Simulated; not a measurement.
# AlP, r2SCAN: a self-consistent calculation at fixed positions

Program: an electronic-structure code (development build), plane waves with its own PAW datasets. The cell matches entry 1011301 of the Crystallography Open Database, at 1.037 times its volume per atom.

## Input

Lengths are in Å, energies in eV and positions fractional. Keys for the starting density, mixing and convergence are left out.

```yaml
crystal:
  lattice:
    - [0.0, 2.743105, 2.743105]
    - [2.743105, 0.0, 2.743105]
    - [2.743105, 2.743105, 0.0]
  atoms:
    - { symbol: Al, position: [0.0, 0.0, 0.0] }
    - { symbol: P, position: [0.25, 0.25, 0.25] }
kpoints:
  mp_grid: { grid: [6, 6, 6], shift: [0.0, 0.0, 0.0] }
magnetization:
  spin_polarized: false
scf:
  occupations: { method: fermi_dirac }
  lower_state_search: "off"
hamiltonian:
  pseudopotentials: { kind: paw }
  xc: r2scan
basis:
  ecutwfc: 500
```

## Result

- Free energy: -1301.0597 eV per cell, -650.5298 eV per atom (its zero depends on the PAW datasets)
- Energy extrapolated to zero smearing: -1301.0597 eV per cell
- Valence electrons: 8
- k-points at the start of the run: 16
- Spin: not polarised

Electrons near each atom are the smooth valence density's integral over a sphere (radii in Å: Al 1.40, P 1.39). The spheres may overlap, only waves up to 11 Å⁻¹ are summed, and the values aren't ionic charges.

| Atom | Electrons |
|---|---|
| Al 1 | 2.28 |
| P 2 | 4.78 |

Long-wave Fourier components of the smooth valence density, as its integral over the cell times exp(-iG·r), in electrons:

| h k l | d, Å | Re | Im |
|---|---|---|---|
| 0 0 1 | 3.167 | 0.59 | -2.11 |
| 0 1 0 | 3.167 | 0.59 | -2.11 |
| 1 0 0 | 3.167 | 0.59 | -2.11 |
| 1 1 1 | 3.167 | 0.59 | 2.11 |
| 0 1 1 | 2.743 | -1.17 | 0.00 |
| 1 0 1 | 2.743 | -1.17 | 0.00 |
| 1 1 0 | 2.743 | -1.17 | 0.00 |
| 0 1 -1 | 1.940 | 0.08 | 0.00 |
| 1 0 -1 | 1.940 | 0.08 | 0.00 |
| 1 1 2 | 1.940 | 0.08 | 0.00 |
| 1 -1 0 | 1.940 | 0.08 | 0.00 |
| 1 2 1 | 1.940 | 0.08 | 0.00 |
| 2 1 1 | 1.940 | 0.08 | 0.00 |
| 0 1 2 | 1.654 | -0.21 | -0.18 |

This state isn't known to be the ground state.
